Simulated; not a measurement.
# VBr2, r2SCAN: a self-consistent calculation at fixed positions

Program: an electronic-structure code (development build), plane waves with its own PAW datasets. The cell is a known structure type with other elements put in, then strained and with its atoms displaced. It was generated, and needn't be a real material.

## Input

Lengths are in Å, energies in eV and positions fractional. Keys for the starting density, mixing and convergence are left out.

```yaml
crystal:
  lattice:
    - [1.911759, 3.353175, 0.013976]
    - [-1.988821, 3.397667, 0.046763]
    - [-0.053097, 0.05679, 6.218468]
  atoms:
    - { symbol: V, position: [0.997377, 0.012204, 0.010617] }
    - { symbol: Br, position: [0.229493, 0.380209, 0.247964] }
    - { symbol: Br, position: [0.701921, 0.687909, 0.758173] }
kpoints:
  mp_grid: { grid: [5, 5, 3], shift: [0.5, 0.5, 0.5] }
magnetization:
  spin_polarized: true
scf:
  occupations: { method: fermi_dirac, width: 0.1452 }
hamiltonian:
  pseudopotentials: { kind: paw }
  xc: r2scan
basis:
  ecutwfc: 500
```

## Result

- Free energy: -8506.3726 eV per cell, -2835.4575 eV per atom (its zero depends on the PAW datasets)
- Energy extrapolated to zero smearing: -8506.3717 eV per cell
- Valence electrons: 27
- k-points at the start of the run: 38
- Spin: collinear
- Total spin moment of the cell: about 3.0 μB

Electrons near each atom are the smooth valence density's integral over a sphere (radii in Å: V 1.40, Br 1.40). The spheres may overlap, only waves up to 11 Å⁻¹ are summed, and the values aren't ionic charges. The spin moments are the program's own, from other spheres that don't overlap.

| Atom | Electrons | Spin moment, μB |
|---|---|---|
| V 1 | 11.77 | 2.56 |
| Br 2 | 6.16 | -0.01 |
| Br 3 | 6.13 | -0.02 |

Long-wave Fourier components of the smooth valence density, as the integral over the cell of the density times exp(-iG·r), in electrons:

| h k l | d, Å | Re | Im |
|---|---|---|---|
| 0 0 1 | 6.217 | 11.7 | -0.75 |
| 0 1 0 | 3.410 | 5.07 | 0.17 |
| 1 1 0 | 3.374 | 3.57 | -0.55 |
| 1 0 0 | 3.344 | 8.36 | 0.01 |
| 0 0 2 | 3.108 | 2.42 | -0.91 |
| 0 1 1 | 3.020 | 3.51 | -0.04 |
| 1 1 1 | 2.988 | 11.7 | -1.11 |
| 0 1 -1 | 2.960 | 12.6 | -0.94 |
| 1 0 -1 | 2.951 | 13.6 | 1.96 |
| 1 1 -1 | 2.944 | 4.54 | -0.03 |
| 1 0 1 | 2.938 | 2.84 | -1.51 |
| 0 1 2 | 2.325 | 8.11 | -1.79 |
| 1 1 2 | 2.307 | 8.97 | -1.39 |
| 1 0 -2 | 2.283 | 7.17 | 1.15 |

This state isn't known to be the ground state.
